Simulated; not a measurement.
# Ru2B6V2, a composed functional: a self-consistent calculation at fixed positions

Program: an electronic-structure code (development build), plane waves with its own PAW datasets. The cell is disordered. It was generated, and needn't be a real material.

## Input

Lengths are in Å, energies in eV and positions fractional. Keys for the starting density, mixing and convergence are left out.

```yaml
crystal:
  lattice:
    - [4.501036, -1.047586, -0.142076]
    - [-0.197651, 4.630218, -0.461655]
    - [-1.13012, -1.367432, 4.830581]
  atoms:
    - { symbol: Ru, position: [0.9511, 0.376332, 0.28238] }
    - { symbol: Ru, position: [0.519277, 0.53005, 0.421158] }
    - { symbol: B, position: [0.502994, 0.60713, 0.033978] }
    - { symbol: B, position: [0.933134, 0.838173, 0.296485] }
    - { symbol: V, position: [0.977582, 0.898871, 0.873211] }
    - { symbol: V, position: [0.70548, 0.290675, 0.769634] }
    - { symbol: B, position: [0.218281, 0.445462, 0.696396] }
    - { symbol: B, position: [0.277073, 0.864855, 0.531762] }
    - { symbol: B, position: [0.467039, 0.944593, 0.964164] }
    - { symbol: B, position: [0.622717, 0.989982, 0.319782] }
kpoints:
  mp_grid: { grid: [4, 5, 4], shift: [0.5, 0.5, 0.0] }
magnetization:
  spin_polarized: false
scf:
  occupations: { method: fermi_dirac }
  lower_state_search: "off"
hamiltonian:
  pseudopotentials: { kind: paw }
  xc: { exchange: { rpw86: 0.64, b88: 0.36 }, correlation: lda }
basis:
  ecutwfc: 420
```

## Result

- Free energy: -18791.6719 eV per cell, -1879.1672 eV per atom (its zero depends on the PAW datasets)
- Energy extrapolated to zero smearing: -18791.5583 eV per cell
- Valence electrons: 76
- k-points at the start of the run: 40
- Spin: not polarised

Electrons near each atom are the smooth valence density's integral over a sphere (radii in Å: Ru 1.40, B 1.15, V 1.40). The spheres may overlap, only waves up to 11 Å⁻¹ are summed, and the values aren't ionic charges.

| Atom | Electrons |
|---|---|
| Ru 1 | 15.96 |
| Ru 2 | 15.82 |
| B 3 | 3.43 |
| B 4 | 3.21 |
| V 5 | 12.51 |
| V 6 | 12.79 |
| B 7 | 3.02 |
| B 8 | 3.19 |
| B 9 | 3.19 |
| B 10 | 3.48 |

Long-wave Fourier components of the smooth valence density, as its integral over the cell times exp(-iG·r), in electrons:

| h k l | d, Å | Re | Im |
|---|---|---|---|
| 0 0 1 | 4.598 | -5.23 | -2.02 |
| 1 0 0 | 4.250 | 3.19 | 14.3 |
| 0 1 0 | 4.082 | -12.1 | -5.41 |
| 0 1 -1 | 3.990 | 15.4 | -10.8 |
| 1 0 -1 | 3.736 | 13.0 | 2.71 |
| 1 -1 0 | 3.664 | -0.01 | -0.98 |
| 1 -1 1 | 3.038 | 9.46 | -2.59 |
| 1 1 -1 | 2.795 | 10.2 | -5.37 |
| 1 0 1 | 2.735 | 6.50 | 0.16 |
| 1 -1 -1 | 2.719 | -11.5 | -4.48 |
| 0 1 1 | 2.567 | 11.7 | 12.1 |
| 1 1 0 | 2.530 | 15.8 | -3.79 |
| 0 1 -2 | 2.498 | 4.92 | 15.1 |
| 1 0 -2 | 2.341 | -5.31 | -11.8 |

This state isn't known to be the ground state.
